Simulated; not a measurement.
# Sb5Mg5Cu5, r2SCAN: a self-consistent calculation at fixed positions

Program: an electronic-structure code (development build), plane waves with its own PAW datasets. The cell is a slab in vacuum. It was generated, and needn't be a real material.

## Input

Lengths are in Å, energies in eV and positions fractional. Keys for the starting density, mixing and convergence are left out.

```yaml
crystal:
  lattice:
    - [4.47946, 0.0, 0.0]
    - [2.207061, 3.939106, 0.0]
    - [0.0, 0.0, 30.704287]
  atoms:
    - { symbol: Sb, position: [0.02727, 0.108102, 0.030496] }
    - { symbol: Sb, position: [0.386027, 0.440624, 0.151665] }
    - { symbol: Sb, position: [0.70187, 0.713841, 0.271339] }
    - { symbol: Sb, position: [0.050797, 0.996236, 0.393556] }
    - { symbol: Sb, position: [0.327197, 0.355483, 0.512759] }
    - { symbol: Mg, position: [0.747118, 0.723289, 0.09415] }
    - { symbol: Mg, position: [0.039923, 0.100585, 0.207719] }
    - { symbol: Mg, position: [0.342672, 0.364857, 0.337655] }
    - { symbol: Mg, position: [0.665421, 0.673872, 0.451308] }
    - { symbol: Mg, position: [0.96812, 0.991174, 0.578598] }
    - { symbol: Cu, position: [0.441274, 0.361525, 0.055409] }
    - { symbol: Cu, position: [0.758259, 0.686516, 0.183231] }
    - { symbol: Cu, position: [0.037794, 0.036655, 0.309544] }
    - { symbol: Cu, position: [0.324483, 0.362634, 0.421989] }
    - { symbol: Cu, position: [0.659806, 0.687549, 0.544954] }
kpoints:
  mp_grid: { grid: [5, 5, 1], shift: [0.0, 0.0, 0.0] }
magnetization:
  spin_polarized: false
scf:
  occupations: { method: fermi_dirac }
  lower_state_search: "off"
hamiltonian:
  pseudopotentials: { kind: paw }
  xc: r2scan
basis:
  ecutwfc: 500
```

## Result

- Free energy: -75284.8004 eV per cell, -5018.9867 eV per atom (its zero depends on the PAW datasets)
- Energy extrapolated to zero smearing: -75284.7020 eV per cell
- Valence electrons: 220
- k-points at the start of the run: 13
- Spin: not polarised

Electrons near each atom are the smooth valence density's integral over a sphere (radii in Å: Sb 1.40, Mg 1.40, Cu 1.40). The spheres may overlap, only waves up to 11 Å⁻¹ are summed, and the values aren't ionic charges.

| Atom | Electrons |
|---|---|
| Sb 1 | 13.06 |
| Sb 2 | 13.18 |
| Sb 3 | 13.09 |
| Sb 4 | 13.23 |
| Sb 5 | 13.08 |
| Mg 6 | 8.77 |
| Mg 7 | 8.83 |
| Mg 8 | 8.85 |
| Mg 9 | 8.82 |
| Mg 10 | 8.70 |
| Cu 11 | 18.47 |
| Cu 12 | 18.61 |
| Cu 13 | 18.50 |
| Cu 14 | 18.59 |
| Cu 15 | 18.39 |

Long-wave Fourier components of the smooth valence density, as its integral over the cell times exp(-iG·r), in electrons:

| h k l | d, Å | Re | Im |
|---|---|---|---|
| 0 0 1 | 30.704 | -34.1 | -105 |
| 0 0 2 | 15.352 | 31.2 | -19.0 |
| 0 0 3 | 10.235 | -15.6 | -16.4 |
| 0 0 4 | 7.676 | 7.11 | -29.4 |
| 0 0 5 | 6.141 | 10.1 | 3.95 |
| 0 0 6 | 5.117 | -2.89 | -35.8 |
| 0 0 7 | 4.386 | 22.5 | -23.5 |
| 0 1 0 | 3.939 | -13.6 | -2.29 |
| 1 0 0 | 3.908 | -3.25 | 1.90 |
| 0 1 1 | 3.907 | -2.68 | -5.06 |
| 0 1 -1 | 3.907 | -1.49 | -12.0 |
| 1 1 0 | 3.880 | -3.86 | 2.21 |
| 1 0 1 | 3.877 | -0.93 | 1.56 |
| 1 0 -1 | 3.877 | -0.02 | 15.5 |

This state isn't known to be the ground state.
